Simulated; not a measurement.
# Au2I6, PBE: a self-consistent calculation at fixed positions

Program: an electronic-structure code (development build), plane waves with its own PAW datasets. The cell is a known structure type with other elements put in, at an estimated volume. It was generated, and needn't be a real material.

## Input

Lengths are in Å, energies in eV and positions fractional. Keys for the starting density, mixing and convergence are left out.

```yaml
crystal:
  lattice:
    - [3.537244, 6.126685, 0.0]
    - [-3.537244, 6.126685, 0.0]
    - [0.0, -4.084456, 7.012978]
  atoms:
    - { symbol: Au, position: [0.1985, 0.1985, 0.5955] }
    - { symbol: Au, position: [0.8015, 0.8015, 0.4045] }
    - { symbol: I, position: [0.4307, 0.067, 0.2466] }
    - { symbol: I, position: [0.7489, 0.4307, 0.2466] }
    - { symbol: I, position: [0.067, 0.7489, 0.2466] }
    - { symbol: I, position: [0.5693, 0.933, 0.7534] }
    - { symbol: I, position: [0.2511, 0.5693, 0.7534] }
    - { symbol: I, position: [0.933, 0.2511, 0.7534] }
kpoints:
  mp_grid: { grid: [3, 3, 3], shift: [0.0, 0.0, 0.0] }
magnetization:
  spin_polarized: false
scf:
  occupations: { method: fermi_dirac }
  lower_state_search: "off"
hamiltonian:
  pseudopotentials: { kind: paw }
  xc: pbe
basis:
  ecutwfc: 420
```

## Result

- Free energy: -71373.5830 eV per cell, -8921.6979 eV per atom (its zero depends on the PAW datasets)
- Energy extrapolated to zero smearing: -71373.4373 eV per cell
- Valence electrons: 140
- k-points at the start of the run: 6
- Spin: not polarised

Electrons near each atom are the smooth valence density's integral over a sphere (radii in Å: Au 1.40, I 1.40). The spheres may overlap, only waves up to 11 Å⁻¹ are summed, and the values aren't ionic charges.

| Atom | Electrons |
|---|---|
| Au 1 | 17.98 |
| Au 2 | 17.98 |
| I 3 | 15.06 |
| I 4 | 15.06 |
| I 5 | 15.06 |
| I 6 | 15.06 |
| I 7 | 15.06 |
| I 8 | 15.06 |

Long-wave Fourier components of the smooth valence density, as its integral over the cell times exp(-iG·r), in electrons:

| h k l | d, Å | Re | Im |
|---|---|---|---|
| 0 0 1 | 7.013 | -26.4 | 0.00 |
| 0 1 0 | 5.882 | 10.4 | 0.00 |
| 1 0 0 | 5.882 | 10.4 | 0.00 |
| 1 1 -1 | 5.882 | 10.4 | 0.00 |
| 1 1 0 | 5.294 | -30.2 | 0.00 |
| 0 1 -1 | 5.294 | -30.2 | 0.00 |
| 1 0 -1 | 5.294 | -30.2 | 0.00 |
| 0 1 1 | 3.991 | 12.0 | 0.00 |
| 1 0 1 | 3.991 | 12.0 | 0.00 |
| 1 1 -2 | 3.991 | 12.0 | 0.00 |
| 1 2 -1 | 3.537 | -7.60 | 0.00 |
| 1 -1 0 | 3.537 | -7.60 | 0.00 |
| 2 1 -1 | 3.537 | -7.60 | 0.00 |
| 0 0 2 | 3.506 | -58.5 | 0.00 |

This state isn't known to be the ground state.
